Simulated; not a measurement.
# Cd3Nb, PBE: a self-consistent calculation at fixed positions

Program: an electronic-structure code (development build), plane waves with its own PAW datasets. The cell matches entry 2310296 of the Crystallography Open Database, at 1.011 times its volume per atom.

## Input

Lengths are in Å, energies in eV and positions fractional. Keys for the starting density, mixing and convergence are left out.

```yaml
crystal:
  lattice:
    - [4.229858, 0.0, 0.0]
    - [0.0, 4.229858, 0.0]
    - [0.0, 0.0, 4.229858]
  atoms:
    - { symbol: Cd, position: [0.0, 0.5, 0.5] }
    - { symbol: Cd, position: [0.5, 0.0, 0.5] }
    - { symbol: Cd, position: [0.5, 0.5, 0.0] }
    - { symbol: Nb, position: [0.0, 0.0, 0.0] }
kpoints:
  mp_grid: { grid: [4, 4, 4], shift: [0.5, 0.5, 0.5] }
magnetization:
  spin_polarized: false
scf:
  occupations: { method: fermi_dirac }
  lower_state_search: "off"
hamiltonian:
  pseudopotentials: { kind: paw }
  xc: pbe
basis:
  ecutwfc: 420
```

## Result

- Free energy: -29315.0504 eV per cell, -7328.7626 eV per atom (its zero depends on the PAW datasets)
- Energy extrapolated to zero smearing: -29315.0185 eV per cell
- Valence electrons: 73
- k-points at the start of the run: 4
- Spin: not polarised

Electrons near each atom are the smooth valence density's integral over a sphere (radii in Å: Cd 1.40, Nb 1.40). The spheres may overlap, only waves up to 11 Å⁻¹ are summed, and the values aren't ionic charges.

| Atom | Electrons |
|---|---|
| Cd 1 | 18.94 |
| Cd 2 | 18.94 |
| Cd 3 | 18.94 |
| Nb 4 | 11.17 |

Long-wave Fourier components of the smooth valence density, as its integral over the cell times exp(-iG·r), in electrons:

| h k l | d, Å | Re | Im |
|---|---|---|---|
| 0 0 1 | 4.230 | -6.96 | 0.00 |
| 0 1 0 | 4.230 | -6.96 | 0.00 |
| 1 0 0 | 4.230 | -6.96 | 0.00 |
| 0 1 1 | 2.991 | -6.77 | 0.00 |
| 0 1 -1 | 2.991 | -6.77 | 0.00 |
| 1 0 1 | 2.991 | -6.77 | 0.00 |
| 1 0 -1 | 2.991 | -6.77 | 0.00 |
| 1 1 0 | 2.991 | -6.77 | 0.00 |
| 1 -1 0 | 2.991 | -6.77 | 0.00 |
| 1 1 1 | 2.442 | 39.4 | 0.00 |
| 1 1 -1 | 2.442 | 39.4 | 0.00 |
| 1 -1 1 | 2.442 | 39.4 | 0.00 |
| 1 -1 -1 | 2.442 | 39.4 | 0.00 |
| 0 0 2 | 2.115 | 33.6 | 0.00 |

This state isn't known to be the ground state.
